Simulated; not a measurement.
# Pt4Sb8, a composed functional: a self-consistent calculation at fixed positions

Program: an electronic-structure code (development build), plane waves with its own PAW datasets. The cell is a slab in vacuum. It was generated, and needn't be a real material.

## Input

Lengths are in Å, energies in eV and positions fractional. Keys for the starting density, mixing and convergence are left out.

```yaml
crystal:
  lattice:
    - [6.408531, 0.0, 0.0]
    - [-0.002687, -6.40231, 0.0]
    - [0.0, 0.0, 21.82689878]
  atoms:
    - { symbol: Pt, position: [0.976389, 0.007267, 0.42331914] }
    - { symbol: Pt, position: [0.01855, 0.492218, 0.57736079] }
    - { symbol: Pt, position: [0.512098, 0.505536, 0.42494447] }
    - { symbol: Pt, position: [0.493209, 0.009698, 0.57728455] }
    - { symbol: Sb, position: [0.348058, 0.356141, 0.5308958] }
    - { symbol: Sb, position: [0.618112, 0.134814, 0.38942775] }
    - { symbol: Sb, position: [0.111701, 0.895952, 0.61057225] }
    - { symbol: Sb, position: [0.87194, 0.633134, 0.46059774] }
    - { symbol: Sb, position: [0.600754, 0.656374, 0.60102128] }
    - { symbol: Sb, position: [0.385909, 0.888815, 0.45919836] }
    - { symbol: Sb, position: [0.89096, 0.096398, 0.53135602] }
    - { symbol: Sb, position: [0.135272, 0.390749, 0.3936938] }
kpoints:
  mp_grid: { grid: [3, 3, 1], shift: [0.5, 0.5, 0.0] }
magnetization:
  spin_polarized: false
scf:
  occupations: { method: fermi_dirac, width: 0.0147 }
  lower_state_search: "off"
hamiltonian:
  pseudopotentials: { kind: paw }
  xc: { exchange: { pbe: 0.39, slater: 0.61 }, correlation: pbe }
efield:
  axis: 3
  dipole_correction: true
basis:
  ecutwfc: 420
```

## Result

- Free energy: -100056.3517 eV per cell, -8338.0293 eV per atom (its zero depends on the PAW datasets)
- Energy extrapolated to zero smearing: -100056.3503 eV per cell
- Valence electrons: 192
- k-points at the start of the run: 5
- Spin: not polarised

Electrons near each atom are the smooth valence density's integral over a sphere (radii in Å: Pt 1.40, Sb 1.40). The spheres may overlap, only waves up to 11 Å⁻¹ are summed, and the values aren't ionic charges.

| Atom | Electrons |
|---|---|
| Pt 1 | 17.14 |
| Pt 2 | 16.95 |
| Pt 3 | 17.15 |
| Pt 4 | 17.15 |
| Sb 5 | 13.22 |
| Sb 6 | 13.25 |
| Sb 7 | 13.17 |
| Sb 8 | 13.20 |
| Sb 9 | 13.12 |
| Sb 10 | 13.15 |
| Sb 11 | 13.26 |
| Sb 12 | 13.13 |

Long-wave Fourier components of the smooth valence density, as its integral over the cell times exp(-iG·r), in electrons:

| h k l | d, Å | Re | Im |
|---|---|---|---|
| 0 0 1 | 21.827 | -167 | -1.73 |
| 0 0 2 | 10.913 | 103 | 2.79 |
| 0 0 3 | 7.276 | -27.0 | -2.93 |
| 1 0 0 | 6.409 | 0.01 | -2.19 |
| 0 1 0 | 6.402 | 5.50 | -0.81 |
| 1 0 1 | 6.149 | 3.72 | 3.42 |
| 1 0 -1 | 6.149 | -3.83 | 0.05 |
| 0 1 1 | 6.144 | -18.4 | 3.74 |
| 0 1 -1 | 6.144 | 9.54 | -2.31 |
| 1 0 2 | 5.526 | -5.73 | -2.89 |
| 1 0 -2 | 5.526 | 6.26 | 1.54 |
| 0 1 2 | 5.522 | 20.2 | -5.11 |
| 0 1 -2 | 5.522 | -16.2 | 3.89 |
| 0 0 4 | 5.457 | -34.8 | 2.44 |

This state isn't known to be the ground state.
